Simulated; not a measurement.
# Ga2H4Tl2, PBE: a self-consistent calculation at fixed positions

Program: an electronic-structure code (development build), plane waves with its own PAW datasets. The cell is a known structure type with other elements put in, at an estimated volume. It was generated, and needn't be a real material.

## Input

Lengths are in Å, energies in eV and positions fractional. Keys for the starting density, mixing and convergence are left out.

```yaml
crystal:
  lattice:
    - [0.0, 0.0, 5.494883]
    - [3.37337, -3.37337, 2.747442]
    - [3.37337, 3.37337, -2.747442]
  atoms:
    - { symbol: Ga, position: [0.75, 0.5, 0.5] }
    - { symbol: Ga, position: [0.25, 0.5, 0.5] }
    - { symbol: H, position: [0.67, 0.5, 0.84] }
    - { symbol: H, position: [0.17, 0.16, 0.5] }
    - { symbol: H, position: [0.33, 0.5, 0.16] }
    - { symbol: H, position: [0.83, 0.84, 0.5] }
    - { symbol: Tl, position: [0.25, 0.0, 0.0] }
    - { symbol: Tl, position: [0.75, 0.0, 0.0] }
kpoints:
  mp_grid: { grid: [4, 4, 4], shift: [0.0, 0.0, 0.0] }
magnetization:
  spin_polarized: false
scf:
  occupations: { method: fermi_dirac }
  lower_state_search: "off"
hamiltonian:
  pseudopotentials: { kind: paw }
  xc: pbe
basis:
  ecutwfc: 420
```

## Result

- Free energy: -30512.8916 eV per cell, -3814.1115 eV per atom (its zero depends on the PAW datasets)
- Energy extrapolated to zero smearing: -30512.8455 eV per cell
- Valence electrons: 56
- k-points at the start of the run: 13
- Spin: not polarised

Electrons near each atom are the smooth valence density's integral over a sphere (radii in Å: Ga 1.40, H 0.66, Tl 1.40). The spheres may overlap, only waves up to 11 Å⁻¹ are summed, and the values aren't ionic charges.

| Atom | Electrons |
|---|---|
| Ga 1 | 11.81 |
| Ga 2 | 11.81 |
| H 3 | 0.54 |
| H 4 | 0.54 |
| H 5 | 0.54 |
| H 6 | 0.54 |
| Tl 7 | 11.30 |
| Tl 8 | 11.30 |

Long-wave Fourier components of the smooth valence density, as its integral over the cell times exp(-iG·r), in electrons:

| h k l | d, Å | Re | Im |
|---|---|---|---|
| 0 1 0 | 4.771 | -3.05 | 0.00 |
| 0 0 1 | 4.771 | -3.05 | 0.00 |
| 0 1 1 | 3.373 | 33.1 | 0.00 |
| 0 1 -1 | 3.373 | 33.1 | 0.00 |
| 2 1 -1 | 2.747 | -27.1 | 0.00 |
| 1 2 0 | 2.645 | -1.79 | 0.00 |
| 1 0 1 | 2.645 | -1.79 | 0.00 |
| 1 1 1 | 2.645 | 1.79 | 0.00 |
| 1 2 -1 | 2.645 | 1.79 | 0.00 |
| 1 -1 0 | 2.645 | 1.79 | 0.00 |
| 1 -1 -1 | 2.645 | -1.79 | 0.00 |
| 1 0 -2 | 2.645 | 1.79 | 0.00 |
| 1 1 -2 | 2.645 | -1.79 | 0.00 |
| 0 2 0 | 2.385 | 26.7 | 0.00 |

This state isn't known to be the ground state.
